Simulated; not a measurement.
# Ge2Cl6Rb2, a composed functional: a self-consistent calculation at fixed positions

Program: an electronic-structure code (development build), plane waves with its own PAW datasets. The cell is strained, with displaced atoms. It was generated, and needn't be a real material.

## Input

Lengths are in Å, energies in eV and positions fractional. Keys for the starting density, mixing and convergence are left out.

```yaml
crystal:
  lattice:
    - [7.729162, 0.081897, -0.1099]
    - [0.071163, 6.658403, -0.065363]
    - [-1.65545, -0.069142, 5.377459]
  atoms:
    - { symbol: Ge, position: [0.119454, 0.286218, 0.106091] }
    - { symbol: Ge, position: [0.88986, 0.75884, 0.935344] }
    - { symbol: Cl, position: [0.110812, 0.26822, 0.640753] }
    - { symbol: Cl, position: [0.884035, 0.758365, 0.327392] }
    - { symbol: Cl, position: [0.338122, 0.009333, 0.195079] }
    - { symbol: Cl, position: [0.660788, 0.521958, 0.831697] }
    - { symbol: Cl, position: [0.689799, 0.015939, 0.791956] }
    - { symbol: Cl, position: [0.327608, 0.509878, 0.170402] }
    - { symbol: Rb, position: [0.689378, 0.278782, 0.291672] }
    - { symbol: Rb, position: [0.292825, 0.756716, 0.68484] }
kpoints:
  mp_grid: { grid: [2, 2, 2], shift: [0, 0, 0] }
magnetization:
  spin_polarized: false
scf:
  occupations: { method: fermi_dirac }
hamiltonian:
  pseudopotentials: { kind: paw }
  xc:
    exchange: pbe
    correlation: pbe
    exx: { coeff: 0.483, omega: 0.279 }
basis:
  ecutwfc: 420
```

## Result

The hybrid ran on the mesh above. Its free energy and density were then corrected to a 3×3×4 mesh, by adding the change that a PBE run showed between the two meshes.

- Free energy: -21634.8505 eV per cell, -2163.4851 eV per atom (its zero depends on the PAW datasets)
- Valence electrons: 88
- k-points at the start of the run: 8
- Spin: not polarised

Electrons near each atom are the smooth valence density's integral over a sphere (radii in Å: Ge 1.40, Cl 1.28, Rb 1.40). The spheres may overlap, only waves up to 11 Å⁻¹ are summed, and the values aren't ionic charges.

| Atom | Electrons |
|---|---|
| Ge 1 | 12.67 |
| Ge 2 | 12.88 |
| Cl 3 | 6.23 |
| Cl 4 | 6.30 |
| Cl 5 | 6.26 |
| Cl 6 | 6.30 |
| Cl 7 | 6.28 |
| Cl 8 | 6.35 |
| Rb 9 | 7.49 |
| Rb 10 | 7.48 |

Long-wave Fourier components of the smooth valence density, as its integral over the cell times exp(-iG·r), in electrons:

| h k l | d, Å | Re | Im |
|---|---|---|---|
| 1 0 0 | 7.354 | 12.0 | -0.40 |
| 0 1 0 | 6.656 | -3.45 | 0.67 |
| 0 0 1 | 5.353 | 18.6 | -3.38 |
| 1 0 -1 | 5.146 | 15.7 | 2.64 |
| 1 1 0 | 4.971 | -11.2 | 3.08 |
| 1 -1 0 | 4.900 | 9.48 | 1.02 |
| 0 1 -1 | 4.211 | 11.0 | -0.48 |
| 0 1 1 | 4.133 | -16.5 | 4.41 |
| 1 1 -1 | 4.128 | -12.8 | 0.33 |
| 1 -1 -1 | 4.016 | 14.5 | 0.04 |
| 1 0 1 | 3.807 | 0.07 | 0.73 |
| 2 0 0 | 3.677 | -13.8 | -0.46 |
| 2 0 -1 | 3.589 | -3.30 | 2.85 |
| 0 2 0 | 3.328 | -20.3 | 6.06 |

This state isn't known to be the ground state.
